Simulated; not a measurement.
# Au3Pr3In3, PBE: a self-consistent calculation at fixed positions

Program: an electronic-structure code (development build), plane waves with its own PAW datasets. The cell matches entry 1510195 of the Crystallography Open Database, at 1.021 times its volume per atom.

## Input

Lengths are in Å, energies in eV and positions fractional. Keys for the starting density, mixing and convergence are left out.

```yaml
crystal:
  lattice:
    - [7.753404, 0.0, 0.0]
    - [-3.876702, 6.714649, 0.0]
    - [0.0, 0.0, 4.224095]
  atoms:
    - { symbol: Au, position: [0.3333, 0.6667, 0.0] }
    - { symbol: Au, position: [0.6667, 0.3333, 0.0] }
    - { symbol: Au, position: [0.0, 0.0, 0.5] }
    - { symbol: Pr, position: [0.585, 0.0, 0.5] }
    - { symbol: Pr, position: [0.415, 0.415, 0.5] }
    - { symbol: Pr, position: [0.0, 0.585, 0.5] }
    - { symbol: In, position: [0.245, 0.0, 0.0] }
    - { symbol: In, position: [0.755, 0.755, 0.0] }
    - { symbol: In, position: [0.0, 0.245, 0.0] }
kpoints:
  mp_grid: { grid: [3, 3, 4], shift: [0.0, 0.0, 0.0] }
magnetization:
  spin_polarized: false
scf:
  occupations: { method: cold, width: 0.0804 }
  lower_state_search: "off"
hamiltonian:
  pseudopotentials: { kind: paw }
  xc: pbe
basis:
  ecutwfc: 420
```

## Result

- Free energy: -77048.9071 eV per cell, -8560.9897 eV per atom (its zero depends on the PAW datasets)
- Energy extrapolated to zero smearing: -77048.8712 eV per cell
- Valence electrons: 135
- k-points at the start of the run: 12
- Spin: not polarised

Electrons near each atom are the smooth valence density's integral over a sphere (radii in Å: Au 1.40, Pr 1.40, In 1.40). The spheres may overlap, only waves up to 11 Å⁻¹ are summed, and the values aren't ionic charges.

| Atom | Electrons |
|---|---|
| Au 1 | 17.90 |
| Au 2 | 17.90 |
| Au 3 | 17.95 |
| Pr 4 | 10.39 |
| Pr 5 | 10.39 |
| Pr 6 | 10.39 |
| In 7 | 11.53 |
| In 8 | 11.52 |
| In 9 | 11.53 |

Long-wave Fourier components of the smooth valence density, as its integral over the cell times exp(-iG·r), in electrons:

| h k l | d, Å | Re | Im |
|---|---|---|---|
| 1 0 0 | 6.715 | 4.46 | 0.00 |
| 0 1 0 | 6.715 | 4.46 | 0.00 |
| 1 -1 0 | 6.715 | 4.44 | 0.00 |
| 0 0 1 | 4.224 | 19.2 | 0.00 |
| 1 1 0 | 3.877 | 24.4 | -3.46 |
| 2 -1 0 | 3.877 | 24.4 | 3.46 |
| 1 -2 0 | 3.877 | 24.4 | -3.46 |
| 0 1 1 | 3.575 | -12.6 | 0.00 |
| 0 1 -1 | 3.575 | -12.6 | 0.00 |
| 1 0 1 | 3.575 | -12.6 | 0.00 |
| 1 0 -1 | 3.575 | -12.6 | 0.00 |
| 1 -1 1 | 3.575 | -12.6 | 0.00 |
| 1 -1 -1 | 3.575 | -12.6 | 0.00 |
| 2 0 0 | 3.357 | 4.31 | 0.00 |

This state isn't known to be the ground state.
